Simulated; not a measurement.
# MoSb3, HSE06: a self-consistent calculation at fixed positions

Program: an electronic-structure code (development build), plane waves with its own PAW datasets. The cell is a known structure type with other elements put in, at an estimated volume. It was generated, and needn't be a real material.

## Input

Lengths are in Å, energies in eV and positions fractional. Keys for the starting density, mixing and convergence are left out.

```yaml
crystal:
  lattice:
    - [2.542889, 4.403994, 0.0]
    - [2.542889, -4.403994, 0.0]
    - [0.0, 0.0, -5.348991]
  atoms:
    - { symbol: Mo, position: [0.0, 0.0, 0.0], spin: 2.0 }
    - { symbol: Sb, position: [0.0, 0.0, 0.5], spin: 0.0 }
    - { symbol: Sb, position: [0.4, 0.8, 0.0], spin: 0.0 }
    - { symbol: Sb, position: [0.8, 0.4, 0.0], spin: 0.0 }
kpoints:
  mp_grid: { grid: [4, 4, 4], shift: [0, 0, 0] }
magnetization:
  spin_polarized: true
scf:
  occupations: { method: fermi_dirac }
hamiltonian:
  pseudopotentials: { kind: paw }
  xc: hse06
basis:
  ecutwfc: 420
```

## Result

- Free energy: -24420.8518 eV per cell, -6105.2130 eV per atom (its zero depends on the PAW datasets)
- Energy extrapolated to zero smearing: -24420.8005 eV per cell
- Valence electrons: 59
- k-points at the start of the run: 21
- Spin: collinear, with every site's spin moment under 0.01 μB

Electrons near each atom are the smooth valence density's integral over a sphere (radii in Å: Mo 1.40, Sb 1.40). The spheres may overlap, only waves up to 11 Å⁻¹ are summed, and the values aren't ionic charges.

| Atom | Electrons |
|---|---|
| Mo 1 | 12.74 |
| Sb 2 | 13.05 |
| Sb 3 | 13.22 |
| Sb 4 | 13.22 |

Long-wave Fourier components of the smooth valence density, as its integral over the cell times exp(-iG·r), in electrons:

| h k l | d, Å | Re | Im |
|---|---|---|---|
| 0 0 1 | 5.349 | 23.7 | 0.00 |
| 0 1 0 | 4.404 | 16.1 | 4.11 |
| 1 0 0 | 4.404 | 16.1 | 4.11 |
| 1 -1 0 | 4.404 | 3.48 | 0.00 |
| 0 1 1 | 3.400 | -5.90 | 3.57 |
| 0 1 -1 | 3.400 | -5.90 | 3.57 |
| 1 0 1 | 3.400 | -5.90 | 3.57 |
| 1 0 -1 | 3.400 | -5.90 | 3.57 |
| 1 -1 1 | 3.400 | -16.8 | 0.00 |
| 1 -1 -1 | 3.400 | -16.8 | 0.00 |
| 0 0 2 | 2.675 | 30.6 | 0.00 |
| 1 1 0 | 2.543 | 18.6 | -14.3 |
| 1 -2 0 | 2.543 | 23.7 | 7.11 |
| 2 -1 0 | 2.543 | 23.7 | -7.11 |

This state isn't known to be the ground state.
